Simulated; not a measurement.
# WC, a composed functional: a self-consistent calculation at fixed positions

Program: an electronic-structure code (development build), plane waves with its own PAW datasets. The cell matches entry 2102262 of the Crystallography Open Database, at 1.011 times its volume per atom.

## Input

Lengths are in Å, energies in eV and positions fractional. Keys for the starting density, mixing and convergence are left out.

```yaml
crystal:
  lattice:
    - [2.9122058, 0.0, 0.0]
    - [-1.4561029, 2.5220483, 0.0]
    - [0.0, 0.0, 2.84416032]
  atoms:
    - { symbol: W, position: [0.0, 0.0, 0.0], spin: 1.0 }
    - { symbol: C, position: [0.66667, 0.33333, 0.5] }
kpoints:
  mp_grid: { grid: [4, 4, 4], shift: [0, 0, 0] }
magnetization:
  spin_polarized: true
scf:
  occupations: { method: fermi_dirac }
hamiltonian:
  pseudopotentials: { kind: paw }
  xc:
    exchange: pbe
    correlation: pbe
    exx: { coeff: 0.437, omega: 0.322 }
basis:
  ecutwfc: 420
```

## Result

The hybrid ran on the mesh above. Its free energy and density were then corrected to a 7×7×6 mesh, by adding the change that a PBE run showed between the two meshes.

- Free energy: -10637.8496 eV per cell, -5318.9248 eV per atom (its zero depends on the PAW datasets)
- Valence electrons: 18
- k-points at the start of the run: 12
- Spin: collinear, with every site's spin moment under 0.01 μB

Electrons near each atom are the smooth valence density's integral over a sphere (radii in Å: W 1.40, C 1.06). The spheres may overlap, only waves up to 11 Å⁻¹ are summed, and the values aren't ionic charges.

| Atom | Electrons |
|---|---|
| W 1 | 12.92 |
| C 2 | 4.10 |

Long-wave Fourier components of the smooth valence density, as its integral over the cell times exp(-iG·r), in electrons:

| h k l | d, Å | Re | Im |
|---|---|---|---|
| 0 0 1 | 2.844 | 4.58 | 0.00 |
| 0 1 0 | 2.522 | 4.81 | -1.61 |
| 1 0 0 | 2.522 | 4.81 | 1.61 |
| 1 -1 0 | 2.522 | 4.81 | -1.61 |
| 0 1 1 | 1.887 | 3.87 | 0.91 |
| 0 1 -1 | 1.887 | 3.87 | 0.91 |
| 1 0 1 | 1.887 | 3.87 | -0.91 |
| 1 0 -1 | 1.887 | 3.87 | -0.91 |
| 1 -1 1 | 1.887 | 3.87 | 0.91 |
| 1 -1 -1 | 1.887 | 3.87 | 0.91 |
| 1 1 0 | 1.456 | 2.03 | 0.00 |
| 1 -2 0 | 1.456 | 2.03 | 0.00 |
| 2 -1 0 | 1.456 | 2.03 | 0.00 |
| 0 0 2 | 1.422 | 1.84 | 0.00 |

This state isn't known to be the ground state.
